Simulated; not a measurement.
# H8Na2Ga2, a composed functional: a self-consistent calculation at fixed positions

Program: an electronic-structure code (development build), plane waves with its own PAW datasets. The cell is a known structure type with other elements put in, at an estimated volume, with no exact symmetry. It was generated, and needn't be a real material.

## Input

Lengths are in Å, energies in eV and positions fractional. Keys for the starting density, mixing and convergence are left out.

```yaml
crystal:
  lattice:
    - [3.38617042, 3.19966441, 0.10890471]
    - [3.45569046, -3.27528301, 0.04225172]
    - [-0.15162384, -0.07272428, -7.14565673]
  atoms:
    - { symbol: H, position: [0.207219, 0.206526, 0.751961] }
    - { symbol: H, position: [0.803691, 0.813639, 0.26521] }
    - { symbol: H, position: [0.208947, 0.177266, 0.25949] }
    - { symbol: H, position: [0.823242, 0.831302, 0.744604] }
    - { symbol: H, position: [0.693663, 0.287812, 0.582431] }
    - { symbol: H, position: [0.284656, 0.690179, 0.066272] }
    - { symbol: H, position: [0.310833, 0.677706, 0.417751] }
    - { symbol: H, position: [0.692021, 0.285573, 0.923899] }
    - { symbol: Na, position: [0.357796, 0.647017, 0.767876] }
    - { symbol: Na, position: [0.666574, 0.361805, 0.244449] }
    - { symbol: Ga, position: [0.835673, 0.158721, 0.759878] }
    - { symbol: Ga, position: [0.158877, 0.837333, 0.232914] }
kpoints:
  mp_grid: { grid: [4, 4, 3], shift: [0.0, 0.5, 0.5] }
magnetization:
  spin_polarized: false
scf:
  occupations: { method: fermi_dirac }
  lower_state_search: "off"
hamiltonian:
  pseudopotentials: { kind: paw }
  xc: { exchange: b88, correlation: lda }
basis:
  ecutwfc: 420
```

## Result

- Free energy: -10788.7360 eV per cell, -899.0613 eV per atom (its zero depends on the PAW datasets)
- Energy extrapolated to zero smearing: -10788.7360 eV per cell
- Valence electrons: 52
- k-points at the start of the run: 24
- Spin: not polarised

Electrons near each atom are the smooth valence density's integral over a sphere (radii in Å: H 0.66, Na 1.40, Ga 1.40). The spheres may overlap, only waves up to 11 Å⁻¹ are summed, and the values aren't ionic charges.

| Atom | Electrons |
|---|---|
| H 1 | 0.67 |
| H 2 | 0.69 |
| H 3 | 0.69 |
| H 4 | 0.72 |
| H 5 | 0.74 |
| H 6 | 0.76 |
| H 7 | 0.70 |
| H 8 | 0.77 |
| Na 9 | 8.19 |
| Na 10 | 8.19 |
| Ga 11 | 12.64 |
| Ga 12 | 12.48 |

Long-wave Fourier components of the smooth valence density, as the integral over the cell of the density times exp(-iG·r), in electrons:

| h k l | d, Å | Re | Im |
|---|---|---|---|
| 0 0 1 | 7.139 | 3.06 | 0.07 |
| 0 1 0 | 4.754 | 2.41 | 0.22 |
| 1 0 0 | 4.648 | 2.91 | 0.72 |
| 0 1 -1 | 3.984 | -7.50 | 0.18 |
| 1 0 -1 | 3.978 | 7.36 | 0.17 |
| 0 1 1 | 3.930 | 7.94 | 1.46 |
| 1 0 1 | 3.818 | -6.51 | -2.00 |
| 0 0 2 | 3.570 | -34.8 | 0.51 |
| 1 1 0 | 3.418 | 34.0 | -0.20 |
| 1 -1 0 | 3.236 | -11.6 | 0.24 |
| 1 1 -1 | 3.137 | 4.04 | -0.18 |
| 1 1 1 | 3.032 | 1.32 | 0.21 |
| 1 -1 -1 | 2.971 | 26.9 | -0.44 |
| 1 -1 1 | 2.924 | -29.1 | 0.49 |

This state isn't known to be the ground state.
